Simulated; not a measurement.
# Bi2Cd2I2Se4, r2SCAN: a self-consistent calculation at fixed positions

Program: an electronic-structure code (development build), plane waves with its own PAW datasets. The cell matches entry 4001496 of the Crystallography Open Database, at 1.008 times its volume per atom.

## Input

Lengths are in Å, energies in eV and positions fractional. Keys for the starting density, mixing and convergence are left out.

```yaml
crystal:
  lattice:
    - [0.0, 4.203701, 0.0]
    - [6.848563, -2.10185, 0.0]
    - [0.156987, 0.0, -10.220248]
  atoms:
    - { symbol: Bi, position: [0.28679, 0.57358, 0.31286] }
    - { symbol: Bi, position: [0.71321, 0.42642, 0.68714] }
    - { symbol: Cd, position: [0.0, 0.0, 0.5] }
    - { symbol: Cd, position: [0.0, 0.0, 0.0] }
    - { symbol: I, position: [0.36088, 0.72176, 0.9234] }
    - { symbol: I, position: [0.63912, 0.27824, 0.0766] }
    - { symbol: Se, position: [0.92128, 0.84256, 0.25835] }
    - { symbol: Se, position: [0.07872, 0.15744, 0.74165] }
    - { symbol: Se, position: [0.35803, 0.71606, 0.55798] }
    - { symbol: Se, position: [0.64197, 0.28394, 0.44202] }
kpoints:
  mp_grid: { grid: [5, 3, 2], shift: [0.0, 0.5, 0.5] }
magnetization:
  spin_polarized: false
scf:
  occupations: { method: fermi_dirac }
  lower_state_search: "off"
hamiltonian:
  pseudopotentials: { kind: paw }
  xc: r2scan
basis:
  ecutwfc: 500
```

## Result

- Free energy: -78332.8017 eV per cell, -7833.2802 eV per atom (its zero depends on the PAW datasets)
- Energy extrapolated to zero smearing: -78332.8017 eV per cell
- Valence electrons: 168
- k-points at the start of the run: 15
- Spin: not polarised

Electrons near each atom are the smooth valence density's integral over a sphere (radii in Å: Bi 1.40, Cd 1.40, I 1.40, Se 1.40). The spheres may overlap, only waves up to 11 Å⁻¹ are summed, and the values aren't ionic charges.

| Atom | Electrons |
|---|---|
| Bi 1 | 12.63 |
| Bi 2 | 12.63 |
| Cd 3 | 18.59 |
| Cd 4 | 18.57 |
| I 5 | 15.12 |
| I 6 | 15.12 |
| Se 7 | 15.03 |
| Se 8 | 15.03 |
| Se 9 | 15.02 |
| Se 10 | 15.02 |

Long-wave Fourier components of the smooth valence density, as its integral over the cell times exp(-iG·r), in electrons:

| h k l | d, Å | Re | Im |
|---|---|---|---|
| 0 0 1 | 10.220 | -12.5 | 0.00 |
| 0 1 0 | 6.848 | 18.0 | 0.00 |
| 0 1 1 | 5.730 | 19.1 | 0.00 |
| 0 1 -1 | 5.649 | -1.98 | 0.00 |
| 0 0 2 | 5.110 | 27.0 | 0.00 |
| 0 1 2 | 4.126 | 11.4 | 0.00 |
| 0 1 -2 | 4.066 | 35.9 | 0.00 |
| 1 0 0 | 4.019 | 17.2 | 0.00 |
| 1 -1 0 | 4.019 | 17.2 | 0.00 |
| 1 0 1 | 3.746 | 11.3 | 0.00 |
| 1 -1 -1 | 3.746 | 11.3 | 0.00 |
| 1 0 -1 | 3.734 | -8.52 | 0.00 |
| 1 -1 1 | 3.734 | -8.52 | 0.00 |
| 0 2 0 | 3.424 | -12.2 | 0.00 |

This state isn't known to be the ground state.
